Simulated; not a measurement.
# Te8Ni4, r2SCAN: a self-consistent calculation at fixed positions

Program: an electronic-structure code (development build), plane waves with its own PAW datasets. The cell is disordered. It was generated, and needn't be a real material.

## Input

Lengths are in Å, energies in eV and positions fractional. Keys for the starting density, mixing and convergence are left out.

```yaml
crystal:
  lattice:
    - [6.982432, 1.232762, 0.593488]
    - [0.548546, 6.256088, 1.221675]
    - [-0.253159, 0.344376, 5.846137]
  atoms:
    - { symbol: Te, position: [0.063069, 0.588456, 0.902199] }
    - { symbol: Te, position: [0.492413, 0.577663, 0.647182] }
    - { symbol: Te, position: [0.542321, 0.359369, 0.126759] }
    - { symbol: Te, position: [0.625825, 0.11214, 0.673995] }
    - { symbol: Te, position: [0.024799, 0.992744, 0.570287] }
    - { symbol: Te, position: [0.788818, 0.842566, 0.306089] }
    - { symbol: Te, position: [0.199218, 0.540525, 0.362449] }
    - { symbol: Te, position: [0.382878, 0.015205, 0.362097] }
    - { symbol: Ni, position: [0.466578, 0.814721, 0.990683] }
    - { symbol: Ni, position: [0.23663, 0.204403, 0.767125] }
    - { symbol: Ni, position: [0.877845, 0.404589, 0.286062] }
    - { symbol: Ni, position: [0.898807, 0.161629, 0.960695] }
kpoints:
  mp_grid: { grid: [3, 3, 3], shift: [0.0, 0.5, 0.0] }
magnetization:
  spin_polarized: false
scf:
  occupations: { method: cold, width: 0.1669 }
  lower_state_search: "off"
hamiltonian:
  pseudopotentials: { kind: paw }
  xc: r2scan
basis:
  ecutwfc: 500
```

## Result

- Free energy: -79330.1158 eV per cell, -6610.8430 eV per atom (its zero depends on the PAW datasets)
- Energy extrapolated to zero smearing: -79330.1187 eV per cell
- Valence electrons: 200
- k-points at the start of the run: 14
- Spin: not polarised

Electrons near each atom are the smooth valence density's integral over a sphere (radii in Å: Te 1.40, Ni 1.38). The spheres may overlap, only waves up to 11 Å⁻¹ are summed, and the values aren't ionic charges.

| Atom | Electrons |
|---|---|
| Te 1 | 14.18 |
| Te 2 | 14.22 |
| Te 3 | 14.25 |
| Te 4 | 14.24 |
| Te 5 | 14.28 |
| Te 6 | 14.19 |
| Te 7 | 14.23 |
| Te 8 | 14.30 |
| Ni 9 | 17.37 |
| Ni 10 | 17.47 |
| Ni 11 | 17.46 |
| Ni 12 | 17.36 |

Long-wave Fourier components of the smooth valence density, as its integral over the cell times exp(-iG·r), in electrons:

| h k l | d, Å | Re | Im |
|---|---|---|---|
| 1 0 0 | 6.851 | -2.63 | -2.32 |
| 0 1 0 | 5.982 | 5.91 | -15.8 |
| 0 0 1 | 5.684 | 2.56 | -1.17 |
| 1 1 0 | 5.249 | 0.10 | -4.86 |
| 0 1 1 | 4.724 | 3.79 | 12.8 |
| 1 0 -1 | 4.409 | -20.5 | 10.4 |
| 1 0 1 | 4.341 | 16.9 | 3.12 |
| 1 1 1 | 4.304 | 2.24 | -3.17 |
| 1 -1 0 | 4.009 | -10.2 | 19.2 |
| 0 1 -1 | 3.701 | -16.7 | -20.5 |
| 1 -1 -1 | 3.575 | -5.73 | -6.77 |
| 1 1 -1 | 3.524 | 5.86 | -20.0 |
| 2 0 0 | 3.426 | 23.5 | 15.4 |
| 2 1 0 | 3.385 | -0.68 | 27.7 |

This state isn't known to be the ground state.
